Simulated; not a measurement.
# Ti2O2CaP2, r2SCAN: a self-consistent calculation at fixed positions

Program: an electronic-structure code (development build), plane waves with its own PAW datasets. The cell is a known structure type with other elements put in, at an estimated volume. It was generated, and needn't be a real material.

## Input

Lengths are in Å, energies in eV and positions fractional. Keys for the starting density, mixing and convergence are left out.

```yaml
crystal:
  lattice:
    - [2.60448383, 4.51109664, 0.0]
    - [-2.60448383, 4.51109664, 0.0]
    - [0.0, 0.0, 7.71289196]
  atoms:
    - { symbol: Ti, position: [0.6667, 0.6666, 0.7] }
    - { symbol: Ti, position: [0.3333, 0.3334, 0.3] }
    - { symbol: O, position: [0.6667, 0.6666, 0.45] }
    - { symbol: O, position: [0.3333, 0.3334, 0.55] }
    - { symbol: Ca, position: [0.0, 0.0, 0.0] }
    - { symbol: P, position: [0.6667, 0.6666, 0.25] }
    - { symbol: P, position: [0.3333, 0.3334, 0.75] }
kpoints:
  mp_grid: { grid: [4, 4, 3], shift: [0.0, 0.0, 0.0] }
magnetization:
  spin_polarized: false
scf:
  occupations: { method: fermi_dirac }
  lower_state_search: "off"
hamiltonian:
  pseudopotentials: { kind: paw }
  xc: r2scan
basis:
  ecutwfc: 500
```

## Result

- Free energy: -9483.9706 eV per cell, -1354.8529 eV per atom (its zero depends on the PAW datasets)
- Energy extrapolated to zero smearing: -9483.7852 eV per cell
- Valence electrons: 56
- k-points at the start of the run: 17
- Spin: not polarised

Electrons near each atom are the smooth valence density's integral over a sphere (radii in Å: Ti 1.40, O 0.95, Ca 1.40, P 1.39). The spheres may overlap, only waves up to 11 Å⁻¹ are summed, and the values aren't ionic charges.

| Atom | Electrons |
|---|---|
| Ti 1 | 10.61 |
| Ti 2 | 10.61 |
| O 3 | 5.92 |
| O 4 | 5.92 |
| Ca 5 | 8.24 |
| P 6 | 5.50 |
| P 7 | 5.50 |

Long-wave Fourier components of the smooth valence density, as its integral over the cell times exp(-iG·r), in electrons:

| h k l | d, Å | Re | Im |
|---|---|---|---|
| 0 0 1 | 7.713 | -8.83 | 0.00 |
| 0 1 0 | 4.511 | -10.4 | 0.00 |
| 1 0 0 | 4.511 | -10.4 | 0.00 |
| 1 1 0 | 4.511 | -10.4 | 0.00 |
| 0 1 1 | 3.894 | 7.37 | 0.00 |
| 0 1 -1 | 3.894 | 20.7 | 0.00 |
| 1 0 1 | 3.894 | 7.36 | 0.00 |
| 1 0 -1 | 3.894 | 20.7 | 0.00 |
| 1 1 1 | 3.894 | 20.7 | 0.00 |
| 1 1 -1 | 3.894 | 7.36 | 0.00 |
| 0 0 2 | 3.856 | -4.48 | 0.00 |
| 0 1 2 | 2.931 | 12.2 | 0.00 |
| 0 1 -2 | 2.931 | 6.24 | 0.00 |
| 1 0 2 | 2.931 | 12.2 | 0.00 |

This state isn't known to be the ground state.
